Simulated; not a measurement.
# Cu10Gd2, LDA: a self-consistent calculation at fixed positions

Program: an electronic-structure code (development build), plane waves with its own PAW datasets. The cell matches entry 1524015 of the Crystallography Open Database, at 1.027 times its volume per atom.

## Input

Lengths are in Å, energies in eV and positions fractional. Keys for the starting density, mixing and convergence are left out.

```yaml
crystal:
  lattice:
    - [2.52708608, 4.37704424, 0.0]
    - [7.58125825, -4.37704424, 0.0]
    - [0.0, 0.0, 4.15632521]
  atoms:
    - { symbol: Cu, position: [0.25, 0.25, 0.5], spin: 1.0 }
    - { symbol: Cu, position: [0.75, 0.75, 0.5], spin: 1.0 }
    - { symbol: Cu, position: [0.0, 0.5, 0.5], spin: 1.0 }
    - { symbol: Cu, position: [0.5, 0.0, 0.5], spin: 1.0 }
    - { symbol: Cu, position: [0.25, 0.75, 0.5], spin: 1.0 }
    - { symbol: Cu, position: [0.75, 0.25, 0.5], spin: 1.0 }
    - { symbol: Cu, position: [0.0, 0.3333, 0.0], spin: 1.0 }
    - { symbol: Cu, position: [0.5, 0.8333, 0.0], spin: 1.0 }
    - { symbol: Cu, position: [0.49995, 0.16665, 0.0], spin: 1.0 }
    - { symbol: Cu, position: [0.99995, 0.66665, 0.0], spin: 1.0 }
    - { symbol: Gd, position: [0.0, 0.0, 0.0], spin: -7.0 }
    - { symbol: Gd, position: [0.5, 0.5, 0.0], spin: -7.0 }
kpoints:
  mp_grid: { grid: [4, 2, 4], shift: [0.5, 0.5, 0.5] }
magnetization:
  spin_polarized: true
scf:
  occupations: { method: gaussian, width: 0.2082 }
  lower_state_search: "off"
hamiltonian:
  pseudopotentials: { kind: paw }
  xc: lda
basis:
  ecutwfc: 420
```

## Result

- Free energy: -83812.3374 eV per cell, -6984.3615 eV per atom (its zero depends on the PAW datasets)
- Energy extrapolated to zero smearing: -83812.2594 eV per cell
- Valence electrons: 226
- k-points at the start of the run: 8
- Spin: collinear

Electrons near each atom are the smooth valence density's integral over a sphere (radii in Å: Cu 1.40, Gd 1.40). The spheres may overlap, only waves up to 11 Å⁻¹ are summed, and the values aren't ionic charges. The spin moments are the program's own, from other spheres that don't overlap.

| Atom | Electrons | Spin moment, μB |
|---|---|---|
| Cu 1 | 18.80 | -0.02 |
| Cu 2 | 18.80 | -0.02 |
| Cu 3 | 18.80 | -0.02 |
| Cu 4 | 18.80 | -0.02 |
| Cu 5 | 18.80 | -0.02 |
| Cu 6 | 18.80 | -0.02 |
| Cu 7 | 18.75 | -0.01 |
| Cu 8 | 18.75 | -0.01 |
| Cu 9 | 18.75 | -0.01 |
| Cu 10 | 18.75 | -0.01 |
| Gd 11 | 15.74 | -6.92 |
| Gd 12 | 15.74 | -6.92 |

Long-wave Fourier components of the smooth valence density, as its integral over the cell times exp(-iG·r), in electrons:

| h k l | d, Å | Re | Im |
|---|---|---|---|
| 1 -1 0 | 4.377 | -39.7 | 0.00 |
| 0 2 0 | 4.377 | -39.7 | -0.01 |
| 1 1 0 | 4.377 | -39.7 | -0.01 |
| 0 0 1 | 4.156 | -6.58 | 0.00 |
| 1 -1 1 | 3.014 | 20.9 | 0.00 |
| 1 -1 -1 | 3.014 | 20.9 | 0.00 |
| 0 2 1 | 3.014 | 20.9 | -0.01 |
| 0 2 -1 | 3.014 | 20.9 | -0.01 |
| 1 1 1 | 3.014 | 20.9 | -0.01 |
| 1 1 -1 | 3.014 | 20.9 | -0.01 |
| 1 -3 0 | 2.527 | 44.1 | -0.02 |
| 2 0 0 | 2.527 | 44.1 | 0.02 |
| 1 3 0 | 2.527 | 44.1 | 0.03 |
| 2 -2 0 | 2.188 | 63.3 | 0.00 |

This state isn't known to be the ground state.
